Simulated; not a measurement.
# Rh2Sn8Li2, r2SCAN: a self-consistent calculation at fixed positions

Program: an electronic-structure code (development build), plane waves with its own PAW datasets. The cell is a known structure type with other elements put in, at an estimated volume. It was generated, and needn't be a real material.

## Input

Lengths are in Å, energies in eV and positions fractional. Keys for the starting density, mixing and convergence are left out.

```yaml
crystal:
  lattice:
    - [0.0, 6.600185, 0.0]
    - [6.600185, 0.0, 0.0]
    - [3.300092, 3.300092, -5.67503]
  atoms:
    - { symbol: Rh, position: [0.25, 0.25, 0.5] }
    - { symbol: Rh, position: [0.75, 0.75, 0.5] }
    - { symbol: Sn, position: [0.70742, 0.5237, 0.26888] }
    - { symbol: Sn, position: [0.5237, 0.0237, 0.26888] }
    - { symbol: Sn, position: [0.0237, 0.20742, 0.26888] }
    - { symbol: Sn, position: [0.20742, 0.70742, 0.26888] }
    - { symbol: Sn, position: [0.79258, 0.29258, 0.73112] }
    - { symbol: Sn, position: [0.9763, 0.79258, 0.73112] }
    - { symbol: Sn, position: [0.4763, 0.9763, 0.73112] }
    - { symbol: Sn, position: [0.29258, 0.4763, 0.73112] }
    - { symbol: Li, position: [0.0, 0.0, 0.0] }
    - { symbol: Li, position: [0.5, 0.5, 0.0] }
kpoints:
  mp_grid: { grid: [3, 3, 3], shift: [0.0, 0.0, 0.0] }
magnetization:
  spin_polarized: false
scf:
  occupations: { method: fermi_dirac }
  lower_state_search: "off"
hamiltonian:
  pseudopotentials: { kind: paw }
  xc: r2scan
basis:
  ecutwfc: 500
```

## Result

- Free energy: -61553.9406 eV per cell, -5129.4951 eV per atom (its zero depends on the PAW datasets)
- Energy extrapolated to zero smearing: -61553.9027 eV per cell
- Valence electrons: 152
- k-points at the start of the run: 6
- Spin: not polarised

Electrons near each atom are the smooth valence density's integral over a sphere (radii in Å: Rh 1.40, Sn 1.40, Li 1.40). The spheres may overlap, only waves up to 11 Å⁻¹ are summed, and the values aren't ionic charges.

| Atom | Electrons |
|---|---|
| Rh 1 | 16.33 |
| Rh 2 | 16.33 |
| Sn 3 | 12.27 |
| Sn 4 | 12.27 |
| Sn 5 | 12.27 |
| Sn 6 | 12.27 |
| Sn 7 | 12.27 |
| Sn 8 | 12.27 |
| Sn 9 | 12.27 |
| Sn 10 | 12.27 |
| Li 11 | 2.82 |
| Li 12 | 2.82 |

Long-wave Fourier components of the smooth valence density, as its integral over the cell times exp(-iG·r), in electrons:

| h k l | d, Å | Re | Im |
|---|---|---|---|
| 0 0 1 | 5.675 | -35.8 | 0.00 |
| 1 -1 0 | 4.667 | 6.72 | 0.00 |
| 1 1 1 | 4.667 | 6.72 | 0.00 |
| 1 1 0 | 3.605 | -17.9 | 0.00 |
| 1 -1 -1 | 3.605 | -17.9 | 0.00 |
| 1 -1 1 | 3.605 | -17.9 | 0.00 |
| 1 1 2 | 3.605 | -17.9 | 0.00 |
| 0 2 1 | 3.300 | -1.27 | 0.00 |
| 2 0 1 | 3.300 | -1.27 | 0.00 |
| 1 2 1 | 2.857 | 31.8 | 0.00 |
| 2 1 1 | 2.857 | -31.8 | 0.00 |
| 2 -1 0 | 2.857 | 31.8 | 0.00 |
| 1 2 2 | 2.857 | 31.8 | 0.00 |
| 1 -2 0 | 2.857 | -31.8 | 0.00 |

This state isn't known to be the ground state.
